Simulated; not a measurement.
# Cr4V2C4, r2SCAN: a self-consistent calculation at fixed positions

Program: an electronic-structure code (development build), plane waves with its own PAW datasets. The cell is a slab in vacuum. It was generated, and needn't be a real material.

## Input

Lengths are in Å, energies in eV and positions fractional. Keys for the starting density, mixing and convergence are left out.

```yaml
crystal:
  lattice:
    - [7.004669, 0.0, 0.0]
    - [-0.018967, 3.008159, 0.0]
    - [0.0, 0.0, 13.100847]
  atoms:
    - { symbol: Cr, position: [0.938824, 0.202178, 0.031862] }
    - { symbol: Cr, position: [0.428076, 0.24941, 0.234687] }
    - { symbol: Cr, position: [0.070896, 0.241991, 0.228824] }
    - { symbol: Cr, position: [0.572799, 0.208383, 0.036545] }
    - { symbol: V, position: [0.756339, 0.73866, 0.202922] }
    - { symbol: V, position: [0.257806, 0.724725, 0.066567] }
    - { symbol: C, position: [0.755164, 0.281945, 0.304863] }
    - { symbol: C, position: [0.253009, 0.815144, 0.31679] }
    - { symbol: C, position: [0.001283, 0.717599, 0.137603] }
    - { symbol: C, position: [0.500232, 0.737377, 0.133837] }
kpoints:
  mp_grid: { grid: [3, 6, 1], shift: [0.0, 0.0, 0.0] }
magnetization:
  spin_polarized: false
scf:
  occupations: { method: fermi_dirac }
  lower_state_search: "off"
hamiltonian:
  pseudopotentials: { kind: paw }
  xc: r2scan
basis:
  ecutwfc: 500
```

## Result

- Free energy: -20360.4332 eV per cell, -2036.0433 eV per atom (its zero depends on the PAW datasets)
- Energy extrapolated to zero smearing: -20360.2653 eV per cell
- Valence electrons: 98
- k-points at the start of the run: 10
- Spin: not polarised

Electrons near each atom are the smooth valence density's integral over a sphere (radii in Å: Cr 1.40, V 1.40, C 1.06). The spheres may overlap, only waves up to 11 Å⁻¹ are summed, and the values aren't ionic charges.

| Atom | Electrons |
|---|---|
| Cr 1 | 13.38 |
| Cr 2 | 13.71 |
| Cr 3 | 13.86 |
| Cr 4 | 13.50 |
| V 5 | 13.10 |
| V 6 | 12.51 |
| C 7 | 3.53 |
| C 8 | 3.38 |
| C 9 | 4.17 |
| C 10 | 4.15 |

Long-wave Fourier components of the smooth valence density, as its integral over the cell times exp(-iG·r), in electrons:

| h k l | d, Å | Re | Im |
|---|---|---|---|
| 0 0 1 | 13.101 | 47.1 | -63.2 |
| 1 0 0 | 7.005 | 0.36 | -0.64 |
| 0 0 2 | 6.550 | -9.52 | -33.7 |
| 1 0 1 | 6.177 | -1.76 | 1.73 |
| 1 0 -1 | 6.177 | 2.53 | 1.86 |
| 1 0 2 | 4.784 | -0.16 | 2.09 |
| 1 0 -2 | 4.784 | -0.20 | 2.38 |
| 0 0 3 | 4.367 | 5.84 | 3.11 |
| 1 0 3 | 3.706 | -2.51 | 0.55 |
| 1 0 -3 | 3.706 | 1.01 | -1.53 |
| 2 0 0 | 3.502 | 7.96 | 0.97 |
| 2 0 1 | 3.384 | 9.98 | -2.47 |
| 2 0 -1 | 3.384 | 8.04 | 1.90 |
| 0 0 4 | 3.275 | 28.0 | -10.5 |

This state isn't known to be the ground state.
